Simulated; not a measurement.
# F6Be3Au2HfIn, PBE: a self-consistent calculation at fixed positions

Program: an electronic-structure code (development build), plane waves with its own PAW datasets. The cell is a stack of two films. It was generated, and needn't be a real material.

## Input

Lengths are in Å, energies in eV and positions fractional. Keys for the starting density, mixing and convergence are left out.

```yaml
crystal:
  lattice:
    - [4.687121, -0.127309, 0.004836]
    - [-0.133419, 4.870703, 0.006726]
    - [0.008151, 0.010816, 7.940585]
  atoms:
    - { symbol: F, position: [0.403144, 0.775119, 0.192437] }
    - { symbol: F, position: [0.116367, 0.112141, 0.369301] }
    - { symbol: F, position: [0.490038, 0.441327, 0.437679] }
    - { symbol: F, position: [0.613342, 0.35876, 0.111392] }
    - { symbol: F, position: [0.986964, 0.010559, 0.043455] }
    - { symbol: F, position: [0.897802, 0.686105, 0.283534] }
    - { symbol: Be, position: [0.109102, 0.890015, 0.221001] }
    - { symbol: Be, position: [0.316295, 0.225919, 0.514677] }
    - { symbol: Be, position: [0.602128, 0.566903, 0.256771] }
    - { symbol: Au, position: [0.491375, 0.293519, 0.897109] }
    - { symbol: Au, position: [0.996237, 0.792949, 0.901189] }
    - { symbol: Hf, position: [0.999649, 0.290588, 0.703466] }
    - { symbol: In, position: [0.496866, 0.790944, 0.712361] }
kpoints:
  mp_grid: { grid: [4, 4, 3], shift: [0.0, 0.5, 0.0] }
magnetization:
  spin_polarized: false
scf:
  occupations: { method: fermi_dirac }
  lower_state_search: "off"
hamiltonian:
  pseudopotentials: { kind: paw }
  xc: pbe
basis:
  ecutwfc: 420
```

## Result

- Free energy: -52743.2136 eV per cell, -4057.1703 eV per atom (its zero depends on the PAW datasets)
- Energy extrapolated to zero smearing: -52743.1501 eV per cell
- Valence electrons: 125
- k-points at the start of the run: 24
- Spin: not polarised

Electrons near each atom are the smooth valence density's integral over a sphere (radii in Å: F 0.96, Be 1.31, Au 1.40, Hf 1.40, In 1.40). The spheres may overlap, only waves up to 11 Å⁻¹ are summed, and the values aren't ionic charges.

| Atom | Electrons |
|---|---|
| F 1 | 6.85 |
| F 2 | 6.81 |
| F 3 | 6.84 |
| F 4 | 6.92 |
| F 5 | 7.34 |
| F 6 | 6.88 |
| Be 7 | 5.83 |
| Be 8 | 4.74 |
| Be 9 | 6.02 |
| Au 10 | 18.32 |
| Au 11 | 19.43 |
| Hf 12 | 24.04 |
| In 13 | 11.52 |

Long-wave Fourier components of the smooth valence density, as its integral over the cell times exp(-iG·r), in electrons:

| h k l | d, Å | Re | Im |
|---|---|---|---|
| 0 0 1 | 7.941 | 19.0 | 26.1 |
| 0 1 0 | 4.865 | -3.21 | -10.8 |
| 1 0 0 | 4.682 | 10.6 | -1.70 |
| 0 1 1 | 4.154 | 22.4 | 4.97 |
| 0 1 -1 | 4.143 | -9.12 | 8.05 |
| 1 0 1 | 4.037 | -0.41 | 15.5 |
| 1 0 -1 | 4.029 | -1.45 | -5.04 |
| 0 0 2 | 3.970 | -17.7 | 11.0 |
| 1 -1 0 | 3.469 | 16.6 | -7.95 |
| 1 1 0 | 3.285 | 14.0 | -5.84 |
| 1 -1 -1 | 3.180 | 18.2 | -16.8 |
| 1 -1 1 | 3.179 | -14.6 | -32.3 |
| 0 1 2 | 3.080 | -0.01 | -2.86 |
| 0 1 -2 | 3.072 | 7.70 | -4.50 |

This state isn't known to be the ground state.
